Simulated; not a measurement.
# S2LuRb, HSE06: a self-consistent calculation at fixed positions

Program: an electronic-structure code (development build), plane waves with its own PAW datasets. The cell is a known structure type with other elements put in, then strained and with its atoms displaced. It was generated, and needn't be a real material.

## Input

Lengths are in Å, energies in eV and positions fractional. Keys for the starting density, mixing and convergence are left out.

```yaml
crystal:
  lattice:
    - [4.16118, 0.049946, 0.063544]
    - [-2.037335, 3.420488, -0.071724]
    - [0.092288, -2.384909, 7.520242]
  atoms:
    - { symbol: S, position: [0.182754, 0.459854, 0.713883] }
    - { symbol: S, position: [0.762804, 0.519639, 0.269204] }
    - { symbol: Lu, position: [0.469782, 0.941799, 0.510746] }
    - { symbol: Rb, position: [0.964192, 0.933866, 0.988979] }
kpoints:
  mp_grid: { grid: [3, 3, 1], shift: [0, 0, 0] }
magnetization:
  spin_polarized: false
scf:
  occupations: { method: fermi_dirac }
hamiltonian:
  pseudopotentials: { kind: paw }
  xc: hse06
basis:
  ecutwfc: 420
```

## Result

The hybrid ran on the mesh above. Its free energy and density were then corrected to a 5×6×3 mesh, by adding the change that a PBE run showed between the two meshes.

- Free energy: -19814.1761 eV per cell, -4953.5440 eV per atom (its zero depends on the PAW datasets)
- Valence electrons: 46
- k-points at the start of the run: 5
- Spin: not polarised

Electrons near each atom are the smooth valence density's integral over a sphere (radii in Å: S 1.32, Lu 1.40, Rb 1.40). The spheres may overlap, only waves up to 11 Å⁻¹ are summed, and the values aren't ionic charges.

| Atom | Electrons |
|---|---|
| S 1 | 5.41 |
| S 2 | 5.31 |
| Lu 3 | 22.62 |
| Rb 4 | 7.54 |

Long-wave Fourier components of the smooth valence density, as its integral over the cell times exp(-iG·r), in electrons:

| h k l | d, Å | Re | Im |
|---|---|---|---|
| 0 0 1 | 7.489 | -17.2 | 1.91 |
| 0 0 2 | 3.745 | 17.2 | -2.56 |
| 1 0 0 | 3.563 | -11.6 | -2.10 |
| 1 -1 0 | 3.458 | -13.7 | 2.27 |
| 0 1 -1 | 3.416 | -12.1 | -6.02 |
| 1 0 -1 | 3.414 | 16.0 | 4.64 |
| 1 -1 1 | 3.398 | 16.3 | -6.02 |
| 0 1 0 | 3.271 | 14.9 | 7.93 |
| 1 0 1 | 3.052 | 26.2 | 4.49 |
| 0 1 -2 | 2.968 | 24.1 | 9.05 |
| 1 -1 -1 | 2.932 | 25.9 | -2.58 |
| 1 -1 2 | 2.826 | -10.0 | 5.31 |
| 1 0 -2 | 2.789 | -11.3 | -4.88 |
| 0 1 1 | 2.703 | -10.6 | -2.91 |

This state isn't known to be the ground state.
